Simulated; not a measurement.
# GaCe3, PBE +U: a self-consistent calculation at fixed positions

Program: an electronic-structure code (development build), plane waves with its own PAW datasets. The cell matches entry 1524233 of the Crystallography Open Database, at 0.986 times its volume per atom.

## Input

Lengths are in Å, energies in eV and positions fractional. Keys for the starting density, mixing and convergence are left out.

```yaml
crystal:
  lattice:
    - [5.09094382, 0.0, 0.0]
    - [0.0, 5.09094382, 0.0]
    - [0.0, 0.0, 5.09094382]
  atoms:
    - { symbol: Ga, position: [0.0, 0.0, 0.0] }
    - { symbol: Ce, position: [0.0, 0.5, 0.5] }
    - { symbol: Ce, position: [0.5, 0.0, 0.5] }
    - { symbol: Ce, position: [0.5, 0.5, 0.0] }
kpoints:
  mp_grid: { grid: [4, 4, 4], shift: [0.5, 0.5, 0.5] }
magnetization:
  spin_polarized: true
scf:
  occupations: { method: cold, width: 0.1939 }
hamiltonian:
  pseudopotentials: { kind: paw }
  xc: pbe
  hubbard:
    projectors: all-electron-ortho-atomic
    sites: [{ species: Ce, l: f, u_eff: 6.76 }]
basis:
  ecutwfc: 420
```

## Result

- Free energy: -23508.4131 eV per cell, -5877.1033 eV per atom (its zero depends on the PAW datasets)
- Energy extrapolated to zero smearing: -23508.4107 eV per cell
- Valence electrons: 49
- k-points at the start of the run: 4
- Spin: collinear
- Total spin moment of the cell: about 4.2 μB

Electrons near each atom are the smooth valence density's integral over a sphere (radii in Å: Ga 1.40, Ce 1.40). The spheres may overlap, only waves up to 11 Å⁻¹ are summed, and the values aren't ionic charges. The spin moments are the program's own, from other spheres that don't overlap.

| Atom | Electrons | Spin moment, μB |
|---|---|---|
| Ga 1 | 11.76 | -0.03 |
| Ce 2 | 9.33 | 1.25 |
| Ce 3 | 9.33 | 1.25 |
| Ce 4 | 9.33 | 1.25 |

Long-wave Fourier components of the smooth valence density, as its integral over the cell times exp(-iG·r), in electrons:

| h k l | d, Å | Re | Im |
|---|---|---|---|
| 0 0 1 | 5.091 | 3.00 | 0.00 |
| 0 1 0 | 5.091 | 3.00 | 0.00 |
| 1 0 0 | 5.091 | 3.00 | 0.00 |
| 0 1 1 | 3.600 | 4.10 | 0.00 |
| 0 1 -1 | 3.600 | 4.10 | 0.00 |
| 1 0 1 | 3.600 | 4.10 | 0.00 |
| 1 0 -1 | 3.600 | 4.10 | 0.00 |
| 1 1 0 | 3.600 | 4.10 | 0.00 |
| 1 -1 0 | 3.600 | 4.10 | 0.00 |
| 1 1 1 | 2.939 | 22.0 | 0.00 |
| 1 1 -1 | 2.939 | 22.0 | 0.00 |
| 1 -1 1 | 2.939 | 22.0 | 0.00 |
| 1 -1 -1 | 2.939 | 22.0 | 0.00 |
| 0 0 2 | 2.546 | 18.1 | 0.00 |

This state isn't known to be the ground state. An open f shell has many self-consistent states, and a run often ends in a higher one.
